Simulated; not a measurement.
# Sc2Ti2O6, a composed functional: a self-consistent calculation at fixed positions

Program: an electronic-structure code (development build), plane waves with its own PAW datasets. The cell is a known structure type with other elements put in, at an estimated volume. It was generated, and needn't be a real material.

## Input

Lengths are in Å, energies in eV and positions fractional. Keys for the starting density, mixing and convergence are left out.

```yaml
crystal:
  lattice:
    - [2.277616, -1.679206, -4.184565]
    - [0.0, 2.829709, -4.184565]
    - [3.324263, 1.679206, 4.184565]
  atoms:
    - { symbol: Sc, position: [0.342, 0.342, 0.026] }
    - { symbol: Sc, position: [0.658, 0.658, 0.974] }
    - { symbol: Ti, position: [0.156, 0.156, 0.468] }
    - { symbol: Ti, position: [0.844, 0.844, 0.532] }
    - { symbol: O, position: [0.54, 0.97, 0.77] }
    - { symbol: O, position: [0.26, 0.54, 0.77] }
    - { symbol: O, position: [0.97, 0.26, 0.77] }
    - { symbol: O, position: [0.46, 0.03, 0.23] }
    - { symbol: O, position: [0.74, 0.46, 0.23] }
    - { symbol: O, position: [0.03, 0.74, 0.23] }
kpoints:
  mp_grid: { grid: [4, 4, 4], shift: [0.0, 0.0, 0.5] }
magnetization:
  spin_polarized: false
scf:
  occupations: { method: fermi_dirac }
  lower_state_search: "off"
hamiltonian:
  pseudopotentials: { kind: paw }
  xc: { exchange: { slater: 0.1, rpbe: 0.9 }, correlation: pbe }
basis:
  ecutwfc: 420
```

## Result

- Free energy: -12673.1599 eV per cell, -1267.3160 eV per atom (its zero depends on the PAW datasets)
- Energy extrapolated to zero smearing: -12673.0521 eV per cell
- Valence electrons: 82
- k-points at the start of the run: 12
- Spin: not polarised

Electrons near each atom are the smooth valence density's integral over a sphere (radii in Å: Sc 1.40, Ti 1.40, O 0.95). The spheres may overlap, only waves up to 11 Å⁻¹ are summed, and the values aren't ionic charges.

| Atom | Electrons |
|---|---|
| Sc 1 | 11.16 |
| Sc 2 | 11.16 |
| Ti 3 | 11.34 |
| Ti 4 | 11.34 |
| O 5 | 5.83 |
| O 6 | 5.83 |
| O 7 | 5.83 |
| O 8 | 5.83 |
| O 9 | 5.83 |
| O 10 | 5.83 |

Long-wave Fourier components of the smooth valence density, as its integral over the cell times exp(-iG·r), in electrons:

| h k l | d, Å | Re | Im |
|---|---|---|---|
| 0 0 1 | 4.783 | 2.37 | 0.00 |
| 1 1 -1 | 4.185 | 0.70 | 0.00 |
| 1 0 0 | 4.185 | 0.70 | 0.00 |
| 0 1 0 | 4.185 | 0.70 | 0.00 |
| 1 0 -1 | 3.735 | -18.1 | 0.00 |
| 1 1 0 | 3.735 | -18.1 | 0.00 |
| 0 1 -1 | 3.735 | -18.1 | 0.00 |
| 1 1 -2 | 2.774 | -12.9 | 0.00 |
| 0 1 1 | 2.774 | -12.9 | 0.00 |
| 1 0 1 | 2.774 | -12.9 | 0.00 |
| 2 1 -1 | 2.526 | 12.8 | 0.00 |
| 1 2 -1 | 2.526 | 12.8 | 0.00 |
| 1 -1 0 | 2.526 | 12.8 | 0.00 |
| 0 1 -2 | 2.400 | -0.99 | 0.00 |

This state isn't known to be the ground state.
